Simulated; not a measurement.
# Ga4S5, a composed functional: a self-consistent calculation at fixed positions

Program: an electronic-structure code (development build), plane waves with its own PAW datasets. The cell is a crystal's, with a point defect. It was generated, and needn't be a real material.

## Input

Lengths are in Å, energies in eV and positions fractional. Keys for the starting density, mixing and convergence are left out.

```yaml
crystal:
  lattice:
    - [0.02674, 6.61295, -0.01566]
    - [5.685662, -3.283254, 0.032966]
    - [3.701958, 0.029906, -6.109405]
  atoms:
    - { symbol: Ga, position: [0.453586, 0.084609, 0.881091] }
    - { symbol: Ga, position: [0.62544, 0.075822, 0.3698] }
    - { symbol: Ga, position: [0.125069, 0.391624, 0.880273] }
    - { symbol: Ga, position: [0.261505, 0.404192, 0.383552] }
    - { symbol: S, position: [0.918463, 0.008188, 0.500004] }
    - { symbol: S, position: [0.262998, 0.678442, 0.50448] }
    - { symbol: S, position: [0.420526, 0.666634, 0.011432] }
    - { symbol: S, position: [0.746705, 0.348483, 0.992435] }
    - { symbol: S, position: [0.600376, 0.349579, 0.492224] }
kpoints:
  mp_grid: { grid: [2, 2, 2], shift: [0, 0, 0] }
magnetization:
  spin_polarized: false
scf:
  occupations: { method: fermi_dirac, width: 0.0128 }
hamiltonian:
  pseudopotentials: { kind: paw }
  xc:
    exchange: pbe
    correlation: pbe
    exx: { coeff: 0.374, omega: 0.2 }
basis:
  ecutwfc: 420
```

## Result

The hybrid ran on the mesh above. Its free energy and density were then corrected to a 4×4×3 mesh, by adding the change that a PBE run showed between the two meshes.

- Free energy: -19653.8475 eV per cell, -2183.7608 eV per atom (its zero depends on the PAW datasets)
- Valence electrons: 82
- k-points at the start of the run: 8
- Spin: not polarised

Electrons near each atom are the smooth valence density's integral over a sphere (radii in Å: Ga 1.40, S 1.32). The spheres may overlap, only waves up to 11 Å⁻¹ are summed, and the values aren't ionic charges.

| Atom | Electrons |
|---|---|
| Ga 1 | 11.91 |
| Ga 2 | 12.21 |
| Ga 3 | 11.86 |
| Ga 4 | 12.21 |
| S 5 | 5.37 |
| S 6 | 5.46 |
| S 7 | 5.37 |
| S 8 | 5.37 |
| S 9 | 5.32 |

Long-wave Fourier components of the smooth valence density, as its integral over the cell times exp(-iG·r), in electrons:

| h k l | d, Å | Re | Im |
|---|---|---|---|
| 0 0 1 | 6.126 | -4.54 | -0.61 |
| 1 0 0 | 5.488 | -15.7 | -11.6 |
| 1 -1 0 | 5.466 | -16.0 | 17.3 |
| 0 1 1 | 5.411 | -3.29 | -1.45 |
| 0 1 0 | 4.887 | -3.07 | -23.2 |
| 1 0 1 | 4.855 | 5.56 | 1.39 |
| 1 -1 -1 | 4.812 | -13.7 | -2.00 |
| 1 -1 1 | 3.602 | -0.63 | -7.27 |
| 1 0 -1 | 3.597 | -4.70 | -7.27 |
| 0 1 2 | 3.541 | 17.2 | 0.60 |
| 2 -1 0 | 3.306 | 29.8 | 3.47 |
| 1 1 1 | 3.305 | -1.77 | -24.2 |
| 1 -2 -1 | 3.282 | -2.74 | -25.0 |
| 0 1 -1 | 3.118 | -3.01 | -0.55 |

This state isn't known to be the ground state.
